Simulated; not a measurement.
# EuPd3Si, r2SCAN: a self-consistent calculation at fixed positions

Program: an electronic-structure code (development build), plane waves with its own PAW datasets. The cell is a known structure type with other elements put in, then strained and with its atoms displaced. It was generated, and needn't be a real material.

## Input

Lengths are in Å, energies in eV and positions fractional. Keys for the starting density, mixing and convergence are left out.

```yaml
crystal:
  lattice:
    - [4.335031, 0.002757, 0.000544]
    - [0.002757, 4.334119, 0.000727]
    - [0.000544, 0.000727, 4.336027]
  atoms:
    - { symbol: Eu, position: [0.993464, 0.992799, 0.016394] }
    - { symbol: Pd, position: [0.01177, 0.486838, 0.491547] }
    - { symbol: Pd, position: [0.484632, 0.002842, 0.509349] }
    - { symbol: Pd, position: [0.49181, 0.494367, 0.00768] }
    - { symbol: Si, position: [0.502632, 0.48069, 0.500282] }
kpoints:
  mp_grid: { grid: [4, 4, 4], shift: [0.5, 0.5, 0.5] }
magnetization:
  spin_polarized: false
scf:
  occupations: { method: fermi_dirac }
  lower_state_search: standard
hamiltonian:
  pseudopotentials: { kind: paw }
  xc: r2scan
basis:
  ecutwfc: 500
```

## Result

- Free energy: -30370.7908 eV per cell, -6074.1582 eV per atom (its zero depends on the PAW datasets)
- Energy extrapolated to zero smearing: -30370.6921 eV per cell
- Valence electrons: 75
- k-points at the start of the run: 32
- Spin: not polarised

Electrons near each atom are the smooth valence density's integral over a sphere (radii in Å: Eu 1.40, Pd 1.40, Si 1.40). The spheres may overlap, only waves up to 11 Å⁻¹ are summed, and the values aren't ionic charges.

| Atom | Electrons |
|---|---|
| Eu 1 | 14.74 |
| Pd 2 | 17.77 |
| Pd 3 | 17.78 |
| Pd 4 | 17.76 |
| Si 5 | 5.45 |

Long-wave Fourier components of the smooth valence density, as its integral over the cell times exp(-iG·r), in electrons:

| h k l | d, Å | Re | Im |
|---|---|---|---|
| 0 0 1 | 4.336 | -4.30 | -1.91 |
| 1 0 0 | 4.335 | -4.23 | -2.67 |
| 0 1 0 | 4.334 | -4.21 | -1.69 |
| 1 1 0 | 3.067 | -1.02 | 0.98 |
| 1 0 1 | 3.066 | -0.99 | 0.04 |
| 0 1 1 | 3.066 | -1.06 | 2.28 |
| 1 0 -1 | 3.065 | -1.05 | 3.55 |
| 0 1 -1 | 3.065 | -1.04 | 0.48 |
| 1 -1 0 | 3.063 | -0.75 | 0.47 |
| 1 1 1 | 2.504 | 37.0 | 0.95 |
| 1 1 -1 | 2.503 | 36.7 | 3.65 |
| 1 -1 -1 | 2.502 | 36.6 | 1.16 |
| 1 -1 1 | 2.502 | 36.9 | -1.56 |
| 0 0 2 | 2.168 | 31.4 | -2.25 |

This state isn't known to be the ground state.
